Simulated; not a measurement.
# SnRh2Se4Cd, Hartree-Fock: a self-consistent calculation at fixed positions

Program: an electronic-structure code (development build), plane waves with its own PAW datasets. The cell is a known structure type with other elements put in, at an estimated volume. It was generated, and needn't be a real material.

## Input

Lengths are in Å, energies in eV and positions fractional. Keys for the starting density, mixing and convergence are left out.

```yaml
crystal:
  lattice:
    - [0.0, 5.9172, 0.0]
    - [5.9172, 0.0, 0.0]
    - [2.9586, 2.9586, -5.689136]
  atoms:
    - { symbol: Sn, position: [0.5, 0.5, 0.0] }
    - { symbol: Rh, position: [0.25, 0.75, 0.5] }
    - { symbol: Rh, position: [0.75, 0.25, 0.5] }
    - { symbol: Se, position: [0.4042, 0.4042, 0.7326] }
    - { symbol: Se, position: [0.5958, 0.1368, 0.2674] }
    - { symbol: Se, position: [0.8632, 0.8632, 0.7326] }
    - { symbol: Se, position: [0.1368, 0.5958, 0.2674] }
    - { symbol: Cd, position: [0.0, 0.0, 0.0] }
kpoints:
  mp_grid: { grid: [2, 2, 2], shift: [0, 0, 0] }
magnetization:
  spin_polarized: false
scf:
  occupations: { method: fermi_dirac }
hamiltonian:
  pseudopotentials: { kind: paw }
  xc: hf
basis:
  ecutwfc: 420
```

## Result

The hybrid ran on the mesh above. Its free energy and density were then corrected to a 4×4×3 mesh, by adding the change that a PBE run showed between the two meshes.

- Free energy: -48572.9270 eV per cell, -6071.6159 eV per atom (its zero depends on the PAW datasets)
- Valence electrons: 132
- k-points at the start of the run: 4
- Spin: not polarised

Electrons near each atom are the smooth valence density's integral over a sphere (radii in Å: Sn 1.40, Rh 1.40, Se 1.40, Cd 1.40). The spheres may overlap, only waves up to 11 Å⁻¹ are summed, and the values aren't ionic charges.

| Atom | Electrons |
|---|---|
| Sn 1 | 12.38 |
| Rh 2 | 16.23 |
| Rh 3 | 16.23 |
| Se 4 | 15.31 |
| Se 5 | 15.31 |
| Se 6 | 15.31 |
| Se 7 | 15.31 |
| Cd 8 | 18.53 |

Long-wave Fourier components of the smooth valence density, as its integral over the cell times exp(-iG·r), in electrons:

| h k l | d, Å | Re | Im |
|---|---|---|---|
| 0 0 1 | 5.689 | -6.66 | 0.00 |
| 0 1 0 | 5.250 | 1.18 | 0.00 |
| 1 0 0 | 5.250 | 1.18 | 0.00 |
| 0 1 1 | 5.250 | 1.18 | 0.00 |
| 1 0 1 | 5.250 | 1.18 | 0.00 |
| 1 1 1 | 4.184 | 0.14 | 0.00 |
| 1 -1 0 | 4.184 | 0.15 | 0.00 |
| 1 1 0 | 3.371 | 46.6 | 45.9 |
| 1 1 2 | 3.371 | 46.6 | -45.9 |
| 1 -1 1 | 3.371 | 46.6 | 45.9 |
| 1 -1 -1 | 3.371 | 46.6 | -45.9 |
| 0 1 -1 | 3.193 | 10.3 | 0.00 |
| 1 0 -1 | 3.193 | 10.3 | 0.00 |
| 0 1 2 | 3.193 | 10.3 | 0.00 |

This state isn't known to be the ground state.
